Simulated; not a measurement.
# K3Au3Sb2, HSE06: a self-consistent calculation at fixed positions

Program: an electronic-structure code (development build), plane waves with its own PAW datasets. The cell matches entry 1510504 of the Crystallography Open Database, at 1.007 times its volume per atom.

## Input

Lengths are in Å, energies in eV and positions fractional. Keys for the starting density, mixing and convergence are left out.

```yaml
crystal:
  lattice:
    - [6.212272, 0.0, 0.0]
    - [-3.106136, 5.37999, 0.0]
    - [-3.106136, 1.79333, 7.189848]
  atoms:
    - { symbol: K, position: [0.5, 0.5, 0.5] }
    - { symbol: Au, position: [0.5, 0.0, 0.0] }
    - { symbol: Au, position: [0.0, 0.5, 0.0] }
    - { symbol: Au, position: [0.5, 0.5, 0.0] }
    - { symbol: Sb, position: [0.2423, 0.7577, 0.7269] }
    - { symbol: Sb, position: [0.7577, 0.2423, 0.2731] }
    - { symbol: K, position: [0.0807, 0.9193, 0.2421] }
    - { symbol: K, position: [0.9193, 0.0807, 0.7579] }
kpoints:
  mp_grid: { grid: [2, 2, 2], shift: [0, 0, 0] }
magnetization:
  spin_polarized: false
scf:
  occupations: { method: fermi_dirac }
hamiltonian:
  pseudopotentials: { kind: paw }
  xc: hse06
basis:
  ecutwfc: 420
```

## Result

The hybrid ran on the mesh above. Its free energy and density were then corrected to a 4×4×3 mesh, by adding the change that a PBE run showed between the two meshes.

- Free energy: -57054.2675 eV per cell, -7131.7834 eV per atom (its zero depends on the PAW datasets)
- Valence electrons: 114
- k-points at the start of the run: 4
- Spin: not polarised

Electrons near each atom are the smooth valence density's integral over a sphere (radii in Å: K 1.40, Au 1.40, Sb 1.40). The spheres may overlap, only waves up to 11 Å⁻¹ are summed, and the values aren't ionic charges.

| Atom | Electrons |
|---|---|
| K 1 | 7.80 |
| Au 2 | 17.88 |
| Au 3 | 17.88 |
| Au 4 | 17.88 |
| Sb 5 | 13.24 |
| Sb 6 | 13.24 |
| K 7 | 7.85 |
| K 8 | 7.85 |

Long-wave Fourier components of the smooth valence density, as its integral over the cell times exp(-iG·r), in electrons:

| h k l | d, Å | Re | Im |
|---|---|---|---|
| 0 0 1 | 7.190 | 41.2 | 0.00 |
| 0 1 0 | 5.220 | -9.56 | 0.00 |
| 1 0 0 | 5.220 | -9.56 | 0.00 |
| 1 -1 -1 | 5.220 | -9.56 | 0.00 |
| 0 1 1 | 4.814 | -25.5 | 0.00 |
| 1 0 -1 | 4.814 | -25.5 | 0.00 |
| 1 -1 0 | 4.814 | -25.5 | 0.00 |
| 0 1 -1 | 3.809 | 7.47 | 0.00 |
| 1 0 1 | 3.809 | 7.47 | 0.00 |
| 1 -1 -2 | 3.809 | 7.47 | 0.00 |
| 0 0 2 | 3.595 | 15.0 | 0.00 |
| 0 1 2 | 3.366 | -22.7 | 0.00 |
| 1 0 -2 | 3.366 | -22.7 | 0.00 |
| 1 -1 1 | 3.366 | -22.7 | 0.00 |

This state isn't known to be the ground state.
